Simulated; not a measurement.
# Bi2Ga2, LDA: a self-consistent calculation at fixed positions

Program: an electronic-structure code (development build), plane waves with its own PAW datasets. The cell is a known structure type with other elements put in, then strained and with its atoms displaced. It was generated, and needn't be a real material.

## Input

Lengths are in Å, energies in eV and positions fractional. Keys for the starting density, mixing and convergence are left out.

```yaml
crystal:
  lattice:
    - [5.117364, 0.031847, -0.004682]
    - [0.031847, 5.107438, -0.104788]
    - [-0.004007, -0.08968, 4.32058]
  atoms:
    - { symbol: Bi, position: [0.50737, 0.493163, 0.979023] }
    - { symbol: Ga, position: [0.015302, 0.498511, 0.488339] }
    - { symbol: Ga, position: [0.456502, 0.010595, 0.540466] }
    - { symbol: Bi, position: [0.955394, 0.052095, 0.970682] }
kpoints:
  mp_grid: { grid: [4, 4, 4], shift: [0.0, 0.5, 0.5] }
magnetization:
  spin_polarized: false
scf:
  occupations: { method: cold, width: 0.0135 }
  lower_state_search: "off"
hamiltonian:
  pseudopotentials: { kind: paw }
  xc: lda
basis:
  ecutwfc: 420
```

## Result

- Free energy: -31584.7163 eV per cell, -7896.1791 eV per atom (its zero depends on the PAW datasets)
- Energy extrapolated to zero smearing: -31584.7163 eV per cell
- Valence electrons: 56
- k-points at the start of the run: 32
- Spin: not polarised

Electrons near each atom are the smooth valence density's integral over a sphere (radii in Å: Bi 1.40, Ga 1.40). The spheres may overlap, only waves up to 11 Å⁻¹ are summed, and the values aren't ionic charges.

| Atom | Electrons |
|---|---|
| Bi 1 | 12.75 |
| Ga 2 | 11.68 |
| Ga 3 | 11.69 |
| Bi 4 | 12.80 |

Long-wave Fourier components of the smooth valence density, as its integral over the cell times exp(-iG·r), in electrons:

| h k l | d, Å | Re | Im |
|---|---|---|---|
| 1 0 0 | 5.117 | -0.09 | -0.32 |
| 0 1 0 | 5.104 | -0.63 | -5.09 |
| 0 0 1 | 4.318 | 0.15 | 5.24 |
| 1 1 0 | 3.636 | -0.77 | -1.66 |
| 1 -1 0 | 3.591 | -2.16 | 2.26 |
| 0 1 -1 | 3.366 | -0.95 | -5.95 |
| 1 0 -1 | 3.302 | -1.05 | 8.76 |
| 1 0 1 | 3.298 | -0.89 | 3.55 |
| 0 1 1 | 3.231 | 0.50 | 1.03 |
| 1 1 -1 | 2.824 | 30.9 | -0.17 |
| 1 -1 1 | 2.800 | 29.7 | 5.94 |
| 1 1 1 | 2.741 | 31.2 | 1.35 |
| 1 -1 -1 | 2.724 | 28.7 | 4.61 |
| 2 0 0 | 2.558 | 27.1 | 5.56 |

This state isn't known to be the ground state.
